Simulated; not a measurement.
# NCH5, PBE: a self-consistent calculation at fixed positions

Program: an electronic-structure code (development build), plane waves with its own PAW datasets. The system is an isolated atom, molecule or cluster in a periodic box.

## Input

Lengths are in Å, energies in eV and positions fractional. Keys for the starting density, mixing and convergence are left out.

```yaml
crystal:
  lattice:
    - [10.168921, 0.0, 0.0]
    - [0.0, 9.048774, 0.0]
    - [0.0, 0.0, 9.665953]
  atoms:
    - { symbol: "N", position: [0.441017412, 0.502573957, 0.449645646] }
    - { symbol: C, position: [0.552104121, 0.522232694, 0.566440626] }
    - { symbol: H, position: [0.363104763, 0.465745661, 0.505130839] }
    - { symbol: H, position: [0.459812175, 0.408053472, 0.381998929] }
    - { symbol: H, position: [0.636895237, 0.523915391, 0.50030065] }
    - { symbol: H, position: [0.526540265, 0.591946528, 0.618001071] }
    - { symbol: H, position: [0.556531301, 0.410764113, 0.615517452] }
kpoints:
  mp_grid: { grid: [1, 1, 1], shift: [0.0, 0.0, 0.0] }
magnetization:
  spin_polarized: false
scf:
  occupations: { method: fermi_dirac }
  lower_state_search: "off"
hamiltonian:
  pseudopotentials: { kind: paw }
  xc: pbe
basis:
  ecutwfc: 420
```

## Result

- Free energy: -713.1997 eV per cell, -101.8857 eV per atom (its zero depends on the PAW datasets)
- Energy extrapolated to zero smearing: -713.1997 eV per cell
- Valence electrons: 14
- k-points at the start of the run: 1
- Spin: not polarised

Electrons near each atom are the smooth valence density's integral over a sphere (radii in Å: N 1.02, C 1.06, H 0.66). The spheres may overlap, only waves up to 11 Å⁻¹ are summed, and the values aren't ionic charges.

| Atom | Electrons |
|---|---|
| N 1 | 5.23 |
| C 2 | 4.75 |
| H 3 | 0.99 |
| H 4 | 0.84 |
| H 5 | 0.90 |
| H 6 | 1.26 |
| H 7 | 0.86 |

Long-wave Fourier components of the smooth valence density, as its integral over the cell times exp(-iG·r), in electrons:

| h k l | d, Å | Re | Im |
|---|---|---|---|
| 1 0 0 | 10.169 | -12.2 | -0.31 |
| 0 0 1 | 9.666 | -12.1 | 0.61 |
| 0 1 0 | 9.049 | -12.8 | 0.20 |
| 1 0 1 | 7.006 | 8.91 | -0.20 |
| 1 0 -1 | 7.006 | 12.0 | 0.95 |
| 1 1 0 | 6.760 | 10.8 | 0.14 |
| 1 -1 0 | 6.760 | 11.4 | 0.52 |
| 0 1 1 | 6.606 | 10.7 | -0.71 |
| 0 1 -1 | 6.606 | 11.5 | 0.25 |
| 1 1 1 | 5.540 | -7.50 | 0.30 |
| 1 1 -1 | 5.540 | -11.0 | -0.64 |
| 1 -1 1 | 5.540 | -8.91 | -0.15 |
| 1 -1 -1 | 5.540 | -10.9 | -1.03 |
| 2 0 0 | 5.085 | 7.83 | 0.55 |

This state isn't known to be the ground state.
